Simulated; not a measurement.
# Zr2W4, LDA: a self-consistent calculation at fixed positions

Program: an electronic-structure code (development build), plane waves with its own PAW datasets. The cell is a known structure type with other elements put in, at an estimated volume. It was generated, and needn't be a real material.

## Input

Lengths are in Å, energies in eV and positions fractional. Keys for the starting density, mixing and convergence are left out.

```yaml
crystal:
  lattice:
    - [0.0, 3.774721, 3.774721]
    - [3.774721, 0.0, 3.774721]
    - [3.774721, 3.774721, 0.0]
  atoms:
    - { symbol: Zr, position: [0.0, 0.0, 0.0] }
    - { symbol: Zr, position: [0.25, 0.25, 0.25] }
    - { symbol: W, position: [0.625, 0.625, 0.625] }
    - { symbol: W, position: [0.125, 0.625, 0.625] }
    - { symbol: W, position: [0.625, 0.625, 0.125] }
    - { symbol: W, position: [0.625, 0.125, 0.625] }
kpoints:
  mp_grid: { grid: [4, 4, 4], shift: [0.0, 0.0, 0.0] }
magnetization:
  spin_polarized: false
scf:
  occupations: { method: cold, width: 0.239 }
  lower_state_search: "off"
hamiltonian:
  pseudopotentials: { kind: paw }
  xc: lda
basis:
  ecutwfc: 420
```

## Result

- Free energy: -48675.2068 eV per cell, -8112.5345 eV per atom (its zero depends on the PAW datasets)
- Energy extrapolated to zero smearing: -48675.2231 eV per cell
- Valence electrons: 80
- k-points at the start of the run: 8
- Spin: not polarised

Electrons near each atom are the smooth valence density's integral over a sphere (radii in Å: Zr 1.40, W 1.40). The spheres may overlap, only waves up to 11 Å⁻¹ are summed, and the values aren't ionic charges.

| Atom | Electrons |
|---|---|
| Zr 1 | 10.05 |
| Zr 2 | 10.05 |
| W 3 | 12.77 |
| W 4 | 12.77 |
| W 5 | 12.77 |
| W 6 | 12.77 |

Long-wave Fourier components of the smooth valence density, as its integral over the cell times exp(-iG·r), in electrons:

| h k l | d, Å | Re | Im |
|---|---|---|---|
| 0 1 0 | 4.359 | -6.03 | 6.03 |
| 1 0 0 | 4.359 | -6.03 | 6.03 |
| 1 1 1 | 4.359 | -6.03 | -6.03 |
| 0 0 1 | 4.359 | -6.03 | 6.03 |
| 1 2 1 | 2.669 | 10.2 | 0.00 |
| 1 -1 0 | 2.669 | 10.2 | 0.00 |
| 2 1 1 | 2.669 | 10.2 | 0.00 |
| 0 1 -1 | 2.669 | 10.2 | 0.00 |
| 1 0 -1 | 2.669 | 10.2 | 0.00 |
| 1 1 2 | 2.669 | 10.2 | 0.00 |
| 0 2 1 | 2.276 | 10.9 | 10.9 |
| 1 2 0 | 2.276 | 10.9 | 10.9 |
| 2 0 1 | 2.276 | 10.9 | 10.9 |
| 2 1 0 | 2.276 | 10.9 | 10.9 |

This state isn't known to be the ground state.
